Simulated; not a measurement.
# BrC, PBE: a self-consistent calculation at fixed positions

Program: an electronic-structure code (development build), plane waves with its own PAW datasets. The cell is a known structure type with other elements put in, at an estimated volume. It was generated, and needn't be a real material.

## Input

Lengths are in Å, energies in eV and positions fractional. Keys for the starting density, mixing and convergence are left out.

```yaml
crystal:
  lattice:
    - [0.0, 2.65711, 2.65711]
    - [2.65711, 0.0, 2.65711]
    - [2.65711, 2.65711, 0.0]
  atoms:
    - { symbol: Br, position: [0.0, 0.0, 0.0] }
    - { symbol: C, position: [0.5, 0.5, 0.5] }
kpoints:
  mp_grid: { grid: [6, 6, 6], shift: [0.0, 0.0, 0.0] }
magnetization:
  spin_polarized: false
scf:
  occupations: { method: fermi_dirac, width: 0.0268 }
  lower_state_search: "off"
hamiltonian:
  pseudopotentials: { kind: paw }
  xc: pbe
basis:
  ecutwfc: 420
```

## Result

- Free energy: -3028.5767 eV per cell, -1514.2884 eV per atom (its zero depends on the PAW datasets)
- Energy extrapolated to zero smearing: -3028.5743 eV per cell
- Valence electrons: 11
- k-points at the start of the run: 16
- Spin: not polarised

Electrons near each atom are the smooth valence density's integral over a sphere (radii in Å: Br 1.40, C 1.06). The spheres may overlap, only waves up to 11 Å⁻¹ are summed, and the values aren't ionic charges.

| Atom | Electrons |
|---|---|
| Br 1 | 5.83 |
| C 2 | 3.00 |

Long-wave Fourier components of the smooth valence density, as its integral over the cell times exp(-iG·r), in electrons:

| h k l | d, Å | Re | Im |
|---|---|---|---|
| 1 1 1 | 3.068 | 0.67 | 0.00 |
| 0 0 1 | 3.068 | 0.67 | 0.00 |
| 0 1 0 | 3.068 | 0.67 | 0.00 |
| 1 0 0 | 3.068 | 0.67 | 0.00 |
| 0 1 1 | 2.657 | 3.93 | 0.00 |
| 1 0 1 | 2.657 | 3.93 | 0.00 |
| 1 1 0 | 2.657 | 3.93 | 0.00 |
| 1 1 2 | 1.879 | 1.37 | 0.00 |
| 1 2 1 | 1.879 | 1.37 | 0.00 |
| 1 -1 0 | 1.879 | 1.37 | 0.00 |
| 2 1 1 | 1.879 | 1.37 | 0.00 |
| 0 1 -1 | 1.879 | 1.37 | 0.00 |
| 1 0 -1 | 1.879 | 1.37 | 0.00 |
| 0 1 2 | 1.602 | -0.49 | 0.00 |

This state isn't known to be the ground state.
